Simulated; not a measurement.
# GeRbI3, PBE: a self-consistent calculation at fixed positions

Program: an electronic-structure code (development build), plane waves with its own PAW datasets. The cell matches entry 1535399 of the Crystallography Open Database, at 1.013 times its volume per atom.

## Input

Lengths are in Å, energies in eV and positions fractional. Keys for the starting density, mixing and convergence are left out.

```yaml
crystal:
  lattice:
    - [6.019147, 0.0, 0.0]
    - [0.0, 6.019147, 0.0]
    - [0.0, 0.0, 6.019147]
  atoms:
    - { symbol: Ge, position: [0.0, 0.0, 0.0] }
    - { symbol: Rb, position: [0.5, 0.5, 0.5] }
    - { symbol: I, position: [0.5, 0.0, 0.0] }
    - { symbol: I, position: [0.0, 0.5, 0.0] }
    - { symbol: I, position: [0.0, 0.0, 0.5] }
kpoints:
  mp_grid: { grid: [3, 3, 3], shift: [0.0, 0.0, 0.0] }
magnetization:
  spin_polarized: false
scf:
  occupations: { method: gaussian, width: 0.038 }
  lower_state_search: "off"
hamiltonian:
  pseudopotentials: { kind: paw }
  xc: pbe
basis:
  ecutwfc: 420
```

## Result

- Free energy: -30105.1782 eV per cell, -6021.0356 eV per atom (its zero depends on the PAW datasets)
- Energy extrapolated to zero smearing: -30105.1782 eV per cell
- Valence electrons: 74
- k-points at the start of the run: 4
- Spin: not polarised

Electrons near each atom are the smooth valence density's integral over a sphere (radii in Å: Ge 1.40, Rb 1.40, I 1.40). The spheres may overlap, only waves up to 11 Å⁻¹ are summed, and the values aren't ionic charges.

| Atom | Electrons |
|---|---|
| Ge 1 | 12.44 |
| Rb 2 | 7.42 |
| I 3 | 15.06 |
| I 4 | 15.06 |
| I 5 | 15.06 |

Long-wave Fourier components of the smooth valence density, as the integral over the cell of the density times exp(-iG·r), in electrons:

| h k l | d, Å | Re | Im |
|---|---|---|---|
| 0 0 1 | 6.019 | 20.1 | 0.00 |
| 0 1 0 | 6.019 | 20.1 | 0.00 |
| 1 0 0 | 6.019 | 20.1 | 0.00 |
| 0 1 1 | 4.256 | 4.03 | 0.00 |
| 0 1 -1 | 4.256 | 4.03 | 0.00 |
| 1 0 1 | 4.256 | 4.03 | 0.00 |
| 1 0 -1 | 4.256 | 4.03 | 0.00 |
| 1 1 0 | 4.256 | 4.03 | 0.00 |
| 1 -1 0 | 4.256 | 4.03 | 0.00 |
| 1 1 1 | 3.475 | -28.7 | 0.00 |
| 1 1 -1 | 3.475 | -28.7 | 0.00 |
| 1 -1 1 | 3.475 | -28.7 | 0.00 |
| 1 -1 -1 | 3.475 | -28.7 | 0.00 |
| 0 0 2 | 3.010 | 44.1 | 0.00 |

This state isn't known to be the ground state.
